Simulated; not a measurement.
# Ga4Li4S8, PBE: a self-consistent calculation at fixed positions

Program: an electronic-structure code (development build), plane waves with its own PAW datasets. The cell is strained, with displaced atoms. It was generated, and needn't be a real material.

## Input

Lengths are in Å, energies in eV and positions fractional. Keys for the starting density, mixing and convergence are left out.

```yaml
crystal:
  lattice:
    - [6.649189, 0.084494, -0.075608]
    - [0.102002, 8.212518, 0.280377]
    - [-0.072174, 0.221705, 6.369155]
  atoms:
    - { symbol: Ga, position: [0.075797, 0.876008, 0.617125] }
    - { symbol: Ga, position: [0.920547, 0.124196, 0.112825] }
    - { symbol: Ga, position: [0.427917, 0.373665, 0.118256] }
    - { symbol: Ga, position: [0.579424, 0.623688, 0.626869] }
    - { symbol: Li, position: [0.429135, 0.864956, 0.115523] }
    - { symbol: Li, position: [0.584409, 0.124523, 0.612844] }
    - { symbol: Li, position: [0.076294, 0.375484, 0.626049] }
    - { symbol: Li, position: [0.92148, 0.627235, 0.135379] }
    - { symbol: S, position: [0.070481, 0.885644, 0.984819] }
    - { symbol: S, position: [0.939815, 0.120197, 0.488211] }
    - { symbol: S, position: [0.427352, 0.384309, 0.487075] }
    - { symbol: S, position: [0.576873, 0.615766, 0.982363] }
    - { symbol: S, position: [0.905326, 0.631663, 0.510684] }
    - { symbol: S, position: [0.098072, 0.369781, 0.005718] }
    - { symbol: S, position: [0.603018, 0.137255, 0.017513] }
    - { symbol: S, position: [0.405937, 0.861888, 0.505769] }
kpoints:
  mp_grid: { grid: [3, 3, 3], shift: [0.0, 0.5, 0.5] }
magnetization:
  spin_polarized: false
scf:
  occupations: { method: fermi_dirac }
  lower_state_search: "off"
hamiltonian:
  pseudopotentials: { kind: paw }
  xc: pbe
basis:
  ecutwfc: 420
```

## Result

- Free energy: -23183.3764 eV per cell, -1448.9610 eV per atom (its zero depends on the PAW datasets)
- Energy extrapolated to zero smearing: -23183.3764 eV per cell
- Valence electrons: 112
- k-points at the start of the run: 14
- Spin: not polarised

Electrons near each atom are the smooth valence density's integral over a sphere (radii in Å: Ga 1.40, Li 1.40, S 1.32). The spheres may overlap, only waves up to 11 Å⁻¹ are summed, and the values aren't ionic charges.

| Atom | Electrons |
|---|---|
| Ga 1 | 12.11 |
| Ga 2 | 12.16 |
| Ga 3 | 12.11 |
| Ga 4 | 12.17 |
| Li 5 | 2.69 |
| Li 6 | 2.67 |
| Li 7 | 2.79 |
| Li 8 | 2.74 |
| S 9 | 5.35 |
| S 10 | 5.37 |
| S 11 | 5.34 |
| S 12 | 5.39 |
| S 13 | 5.36 |
| S 14 | 5.35 |
| S 15 | 5.41 |
| S 16 | 5.37 |

Long-wave Fourier components of the smooth valence density, as the integral over the cell of the density times exp(-iG·r), in electrons:

| h k l | d, Å | Re | Im |
|---|---|---|---|
| 0 1 0 | 8.196 | -0.44 | -0.10 |
| 1 0 0 | 6.646 | 0.25 | 0.87 |
| 0 0 1 | 6.356 | 0.43 | 0.60 |
| 1 1 0 | 5.230 | 24.6 | -0.17 |
| 0 1 1 | 5.200 | -18.5 | -20.1 |
| 1 -1 0 | 5.097 | 24.3 | -0.16 |
| 0 1 -1 | 4.862 | 18.2 | -18.7 |
| 1 0 -1 | 4.650 | -0.48 | 0.48 |
| 1 0 1 | 4.540 | -0.49 | 1.28 |
| 1 -1 -1 | 4.101 | -7.09 | 8.06 |
| 0 2 0 | 4.098 | -0.23 | -0.05 |
| 1 1 1 | 4.090 | 9.79 | 8.85 |
| 1 1 -1 | 3.989 | -8.09 | 8.38 |
| 1 -1 1 | 3.862 | 7.28 | 9.97 |

This state isn't known to be the ground state.
